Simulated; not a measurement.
# Si2Cl2Sc2Pt, PBE: a self-consistent calculation at fixed positions

Program: an electronic-structure code (development build), plane waves with its own PAW datasets. The cell is a crystal's, with a point defect. It was generated, and needn't be a real material.

## Input

Lengths are in Å, energies in eV and positions fractional. Keys for the starting density, mixing and convergence are left out.

```yaml
crystal:
  lattice:
    - [3.853818, -0.016813, 0.000271]
    - [-0.016813, 3.889229, -0.016618]
    - [0.000617, -0.037769, 8.80449]
  atoms:
    - { symbol: Si, position: [0.026826, 0.983339, 0.036011] }
    - { symbol: Si, position: [0.552392, 0.503801, 0.980979] }
    - { symbol: Cl, position: [0.957406, 0.538405, 0.622923] }
    - { symbol: Cl, position: [0.492935, 0.965448, 0.392606] }
    - { symbol: Sc, position: [0.024642, 0.476845, 0.233591] }
    - { symbol: Sc, position: [0.541467, 0.949454, 0.753041] }
    - { symbol: Pt, position: [0.96509, 0.491067, 0.846556] }
kpoints:
  mp_grid: { grid: [5, 5, 2], shift: [0.0, 0.5, 0.0] }
magnetization:
  spin_polarized: false
scf:
  occupations: { method: fermi_dirac }
  lower_state_search: "off"
hamiltonian:
  pseudopotentials: { kind: paw }
  xc: pbe
basis:
  ecutwfc: 420
```

## Result

- Free energy: -20227.6565 eV per cell, -2889.6652 eV per atom (its zero depends on the PAW datasets)
- Energy extrapolated to zero smearing: -20227.6138 eV per cell
- Valence electrons: 62
- k-points at the start of the run: 26
- Spin: not polarised

Electrons near each atom are the smooth valence density's integral over a sphere (radii in Å: Si 1.40, Cl 1.28, Sc 1.40, Pt 1.40). The spheres may overlap, only waves up to 11 Å⁻¹ are summed, and the values aren't ionic charges.

| Atom | Electrons |
|---|---|
| Si 1 | 3.47 |
| Si 2 | 4.44 |
| Cl 3 | 6.80 |
| Cl 4 | 6.18 |
| Sc 5 | 9.45 |
| Sc 6 | 9.73 |
| Pt 7 | 18.10 |

Long-wave Fourier components of the smooth valence density, as its integral over the cell times exp(-iG·r), in electrons:

| h k l | d, Å | Re | Im |
|---|---|---|---|
| 0 0 1 | 8.804 | 8.11 | 14.0 |
| 0 0 2 | 4.402 | -15.5 | 11.2 |
| 0 1 0 | 3.889 | -13.2 | 2.96 |
| 1 0 0 | 3.854 | 12.6 | 5.03 |
| 0 1 -1 | 3.569 | -5.25 | 0.72 |
| 0 1 1 | 3.546 | -10.9 | -4.13 |
| 1 0 1 | 3.530 | 1.61 | 2.09 |
| 1 0 -1 | 3.530 | 14.1 | 0.10 |
| 0 0 3 | 2.935 | -7.71 | 1.42 |
| 0 1 -2 | 2.927 | 3.86 | 1.87 |
| 0 1 2 | 2.902 | 4.64 | -3.02 |
| 1 0 2 | 2.900 | -5.81 | -0.50 |
| 1 0 -2 | 2.900 | -2.71 | -2.19 |
| 1 -1 0 | 2.749 | -24.3 | 1.87 |

This state isn't known to be the ground state.
